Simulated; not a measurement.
# SeO2Yb2, PBE: a self-consistent calculation at fixed positions

Program: an electronic-structure code (development build), plane waves with its own PAW datasets. The cell matches entry 2310838 of the Crystallography Open Database, at 1.040 times its volume per atom.

## Input

Lengths are in Å, energies in eV and positions fractional. Keys for the starting density, mixing and convergence are left out.

```yaml
crystal:
  lattice:
    - [1.905464, 3.30036, 0.0]
    - [-1.905464, 3.30036, 0.0]
    - [0.0, 0.0, 6.785905]
  atoms:
    - { symbol: Se, position: [0.0, 0.0, 0.0] }
    - { symbol: O, position: [0.3333, 0.3334, 0.62] }
    - { symbol: O, position: [0.6667, 0.6666, 0.38] }
    - { symbol: Yb, position: [0.3333, 0.3334, 0.29] }
    - { symbol: Yb, position: [0.6667, 0.6666, 0.71] }
kpoints:
  mp_grid: { grid: [5, 5, 3], shift: [0.0, 0.0, 0.0] }
magnetization:
  spin_polarized: false
scf:
  occupations: { method: fermi_dirac }
  lower_state_search: "off"
hamiltonian:
  pseudopotentials: { kind: paw }
  xc: pbe
basis:
  ecutwfc: 420
```

## Result

- Free energy: -34201.7683 eV per cell, -6840.3537 eV per atom (its zero depends on the PAW datasets)
- Energy extrapolated to zero smearing: -34201.5549 eV per cell
- Valence electrons: 76
- k-points at the start of the run: 24
- Spin: not polarised

Electrons near each atom are the smooth valence density's integral over a sphere (radii in Å: Se 1.40, O 0.95, Yb 1.40). The spheres may overlap, only waves up to 11 Å⁻¹ are summed, and the values aren't ionic charges.

| Atom | Electrons |
|---|---|
| Se 1 | 15.12 |
| O 2 | 5.69 |
| O 3 | 5.69 |
| Yb 4 | 22.10 |
| Yb 5 | 22.10 |

Long-wave Fourier components of the smooth valence density, as the integral over the cell of the density times exp(-iG·r), in electrons:

| h k l | d, Å | Re | Im |
|---|---|---|---|
| 0 0 1 | 6.786 | -4.48 | 0.00 |
| 0 0 2 | 3.393 | -18.3 | 0.00 |
| 0 1 0 | 3.300 | -10.6 | 0.00 |
| 1 0 0 | 3.300 | -10.5 | 0.00 |
| 1 1 0 | 3.300 | -10.5 | 0.00 |
| 0 1 1 | 2.968 | -3.69 | 0.00 |
| 0 1 -1 | 2.968 | 40.1 | 0.00 |
| 1 1 1 | 2.968 | 40.1 | 0.00 |
| 1 1 -1 | 2.968 | -3.70 | 0.00 |
| 1 0 1 | 2.968 | -3.70 | 0.00 |
| 1 0 -1 | 2.968 | 40.1 | 0.00 |
| 0 1 2 | 2.366 | 26.1 | 0.00 |
| 0 1 -2 | 2.366 | 15.9 | 0.00 |
| 1 0 2 | 2.366 | 26.1 | 0.00 |

This state isn't known to be the ground state.
